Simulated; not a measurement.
# CoTe4SnCu2, PBE: a self-consistent calculation at fixed positions

Program: an electronic-structure code (development build), plane waves with its own PAW datasets. The cell is a known structure type with other elements put in, then strained and with its atoms displaced. It was generated, and needn't be a real material.

## Input

Lengths are in Å, energies in eV and positions fractional. Keys for the starting density, mixing and convergence are left out.

```yaml
crystal:
  lattice:
    - [0.011923, 6.059774, 0.003199]
    - [6.015814, 0.011923, 0.000959]
    - [3.01291, 3.032655, -6.02229]
  atoms:
    - { symbol: Co, position: [0.009043, 0.991564, 0.991508] }
    - { symbol: Te, position: [0.368551, 0.371446, 0.749352] }
    - { symbol: Te, position: [0.630739, 0.101624, 0.263499] }
    - { symbol: Te, position: [0.903335, 0.904299, 0.734615] }
    - { symbol: Te, position: [0.109809, 0.630498, 0.258853] }
    - { symbol: Sn, position: [0.508149, 0.502077, 0.981618] }
    - { symbol: Cu, position: [0.75572, 0.269188, 0.486397] }
    - { symbol: Cu, position: [0.235608, 0.744973, 0.504436] }
kpoints:
  mp_grid: { grid: [4, 4, 3], shift: [0.0, 0.5, 0.5] }
magnetization:
  spin_polarized: false
scf:
  occupations: { method: fermi_dirac }
  lower_state_search: "off"
hamiltonian:
  pseudopotentials: { kind: paw }
  xc: pbe
basis:
  ecutwfc: 420
```

## Result

- Free energy: -52320.3579 eV per cell, -6540.0447 eV per atom (its zero depends on the PAW datasets)
- Energy extrapolated to zero smearing: -52320.2377 eV per cell
- Valence electrons: 133
- k-points at the start of the run: 24
- Spin: not polarised

Electrons near each atom are the smooth valence density's integral over a sphere (radii in Å: Co 1.39, Te 1.40, Sn 1.40, Cu 1.40). The spheres may overlap, only waves up to 11 Å⁻¹ are summed, and the values aren't ionic charges.

| Atom | Electrons |
|---|---|
| Co 1 | 16.55 |
| Te 2 | 14.27 |
| Te 3 | 14.16 |
| Te 4 | 14.21 |
| Te 5 | 14.23 |
| Sn 6 | 12.36 |
| Cu 7 | 18.56 |
| Cu 8 | 18.57 |

Long-wave Fourier components of the smooth valence density, as its integral over the cell times exp(-iG·r), in electrons:

| h k l | d, Å | Re | Im |
|---|---|---|---|
| 0 0 1 | 6.024 | -11.1 | 1.17 |
| 1 0 0 | 5.416 | 9.20 | -1.13 |
| 1 0 1 | 5.411 | 6.38 | -1.20 |
| 0 1 0 | 5.383 | 4.65 | 0.79 |
| 0 1 1 | 5.381 | 7.08 | 0.04 |
| 1 1 1 | 4.278 | -7.73 | 3.58 |
| 1 -1 0 | 4.261 | -7.95 | -3.44 |
| 1 1 0 | 3.490 | 54.5 | 40.3 |
| 1 1 2 | 3.486 | 51.2 | -37.8 |
| 1 -1 -1 | 3.480 | 53.3 | -44.1 |
| 1 -1 1 | 3.478 | 53.9 | 44.7 |
| 1 0 -1 | 3.349 | -2.47 | -1.28 |
| 1 0 2 | 3.346 | 1.31 | -2.01 |
| 0 1 -1 | 3.341 | 4.43 | 0.30 |

This state isn't known to be the ground state.
